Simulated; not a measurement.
# Rb2Cl6Fe2, r2SCAN: a self-consistent calculation at fixed positions

Program: an electronic-structure code (development build), plane waves with its own PAW datasets. The cell is a known structure type with other elements put in, at an estimated volume. It was generated, and needn't be a real material.

## Input

Lengths are in Å, energies in eV and positions fractional. Keys for the starting density, mixing and convergence are left out.

```yaml
crystal:
  lattice:
    - [3.629806, 6.287009, 0.0]
    - [-3.629806, 6.287009, 0.0]
    - [0.0, 0.0, 6.051347]
  atoms:
    - { symbol: Rb, position: [0.3333, 0.3334, 0.75] }
    - { symbol: Rb, position: [0.6666, 0.6667, 0.25] }
    - { symbol: Cl, position: [0.15754, 0.15754, 0.25] }
    - { symbol: Cl, position: [0.84246, 0.31508, 0.75] }
    - { symbol: Cl, position: [0.68492, 0.15754, 0.25] }
    - { symbol: Cl, position: [0.84246, 0.84246, 0.75] }
    - { symbol: Cl, position: [0.15754, 0.68492, 0.25] }
    - { symbol: Cl, position: [0.31508, 0.84246, 0.75] }
    - { symbol: Fe, position: [0.0, 0.0, 0.0] }
    - { symbol: Fe, position: [0.0, 0.0, 0.5] }
kpoints:
  mp_grid: { grid: [3, 3, 3], shift: [0.0, 0.0, 0.5] }
magnetization:
  spin_polarized: false
scf:
  occupations: { method: cold, width: 0.0208 }
  lower_state_search: "off"
hamiltonian:
  pseudopotentials: { kind: paw }
  xc: r2scan
basis:
  ecutwfc: 500
```

## Result

- Free energy: -22041.3829 eV per cell, -2204.1383 eV per atom (its zero depends on the PAW datasets)
- Energy extrapolated to zero smearing: -22041.3829 eV per cell
- Valence electrons: 92
- k-points at the start of the run: 8
- Spin: not polarised

Electrons near each atom are the smooth valence density's integral over a sphere (radii in Å: Rb 1.40, Cl 1.28, Fe 1.40). The spheres may overlap, only waves up to 11 Å⁻¹ are summed, and the values aren't ionic charges.

| Atom | Electrons |
|---|---|
| Rb 1 | 7.43 |
| Rb 2 | 7.43 |
| Cl 3 | 6.21 |
| Cl 4 | 6.21 |
| Cl 5 | 6.21 |
| Cl 6 | 6.21 |
| Cl 7 | 6.21 |
| Cl 8 | 6.21 |
| Fe 9 | 15.23 |
| Fe 10 | 15.23 |

Long-wave Fourier components of the smooth valence density, as its integral over the cell times exp(-iG·r), in electrons:

| h k l | d, Å | Re | Im |
|---|---|---|---|
| 1 1 0 | 6.287 | 30.4 | 0.00 |
| 0 1 0 | 6.287 | 30.4 | 0.00 |
| 1 0 0 | 6.287 | 30.4 | 0.00 |
| 1 1 1 | 4.360 | -2.56 | 0.00 |
| 1 1 -1 | 4.360 | 2.56 | 0.00 |
| 0 1 1 | 4.360 | 2.56 | 0.00 |
| 0 1 -1 | 4.360 | -2.56 | 0.00 |
| 1 0 1 | 4.360 | 2.56 | 0.00 |
| 1 0 -1 | 4.360 | -2.56 | 0.00 |
| 1 2 0 | 3.630 | 26.4 | 0.00 |
| 2 1 0 | 3.630 | 26.4 | 0.00 |
| 1 -1 0 | 3.630 | 26.4 | 0.01 |
| 2 2 0 | 3.143 | 7.83 | 0.00 |
| 0 2 0 | 3.143 | 7.83 | 0.00 |

This state isn't known to be the ground state.
